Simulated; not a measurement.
# B2O6Li2Cd2, r2SCAN: a self-consistent calculation at fixed positions

Program: an electronic-structure code (development build), plane waves with its own PAW datasets. The cell is strained, with displaced atoms. It was generated, and needn't be a real material.

## Input

Lengths are in Å, energies in eV and positions fractional. Keys for the starting density, mixing and convergence are left out.

```yaml
crystal:
  lattice:
    - [1.863947, 3.943165, 2.526714]
    - [6.008382, -0.105489, -0.044042]
    - [0.003155, 0.149526, -5.114136]
  atoms:
    - { symbol: B, position: [0.216434, 0.741367, 0.958783] }
    - { symbol: B, position: [0.786639, 0.287761, 0.057754] }
    - { symbol: O, position: [0.369847, 0.814975, 0.863206] }
    - { symbol: O, position: [0.634603, 0.169688, 0.10115] }
    - { symbol: O, position: [0.265413, 0.699811, 0.201712] }
    - { symbol: O, position: [0.744376, 0.316957, 0.787837] }
    - { symbol: Li, position: [0.438298, 0.338705, 0.372089] }
    - { symbol: Li, position: [0.578225, 0.648769, 0.649147] }
    - { symbol: Cd, position: [0.137125, 0.228555, 0.718135] }
    - { symbol: Cd, position: [0.859881, 0.771659, 0.262588] }
    - { symbol: O, position: [0.061999, 0.293305, 0.299613] }
    - { symbol: O, position: [0.96429, 0.68014, 0.71676] }
kpoints:
  mp_grid: { grid: [5, 4, 4], shift: [0.0, 0.0, 0.0] }
magnetization:
  spin_polarized: false
scf:
  occupations: { method: cold, width: 0.0239 }
  lower_state_search: "off"
hamiltonian:
  pseudopotentials: { kind: paw }
  xc: r2scan
basis:
  ecutwfc: 500
```

## Result

- Free energy: -20678.2249 eV per cell, -1723.1854 eV per atom (its zero depends on the PAW datasets)
- Energy extrapolated to zero smearing: -20678.2249 eV per cell
- Valence electrons: 88
- k-points at the start of the run: 42
- Spin: not polarised

Electrons near each atom are the smooth valence density's integral over a sphere (radii in Å: B 1.15, O 0.95, Li 1.40, Cd 1.40). The spheres may overlap, only waves up to 11 Å⁻¹ are summed, and the values aren't ionic charges.

| Atom | Electrons |
|---|---|
| B 1 | 6.76 |
| B 2 | 6.20 |
| O 3 | 6.02 |
| O 4 | 6.00 |
| O 5 | 6.17 |
| O 6 | 6.05 |
| Li 7 | 3.66 |
| Li 8 | 4.08 |
| Cd 9 | 18.98 |
| Cd 10 | 18.82 |
| O 11 | 5.96 |
| O 12 | 5.85 |

Long-wave Fourier components of the smooth valence density, as its integral over the cell times exp(-iG·r), in electrons:

| h k l | d, Å | Re | Im |
|---|---|---|---|
| 0 1 0 | 5.494 | -1.70 | 0.10 |
| 0 0 1 | 4.390 | 3.99 | 0.94 |
| 1 0 -1 | 4.259 | -23.4 | 2.09 |
| 1 1 0 | 4.162 | -10.1 | -1.24 |
| 1 0 0 | 4.048 | 19.3 | -0.32 |
| 0 1 1 | 3.855 | 24.0 | 1.04 |
| 1 1 -1 | 3.792 | -14.6 | 1.51 |
| 0 1 -1 | 3.120 | -14.7 | 3.62 |
| 1 -1 -1 | 3.058 | -11.3 | 1.05 |
| 1 2 0 | 2.879 | -21.2 | 1.19 |
| 1 -1 0 | 2.767 | 5.87 | 0.24 |
| 0 2 0 | 2.747 | -45.8 | -0.67 |
| 0 2 1 | 2.591 | 3.26 | 0.58 |
| 1 1 1 | 2.585 | 30.5 | 2.10 |

This state isn't known to be the ground state.
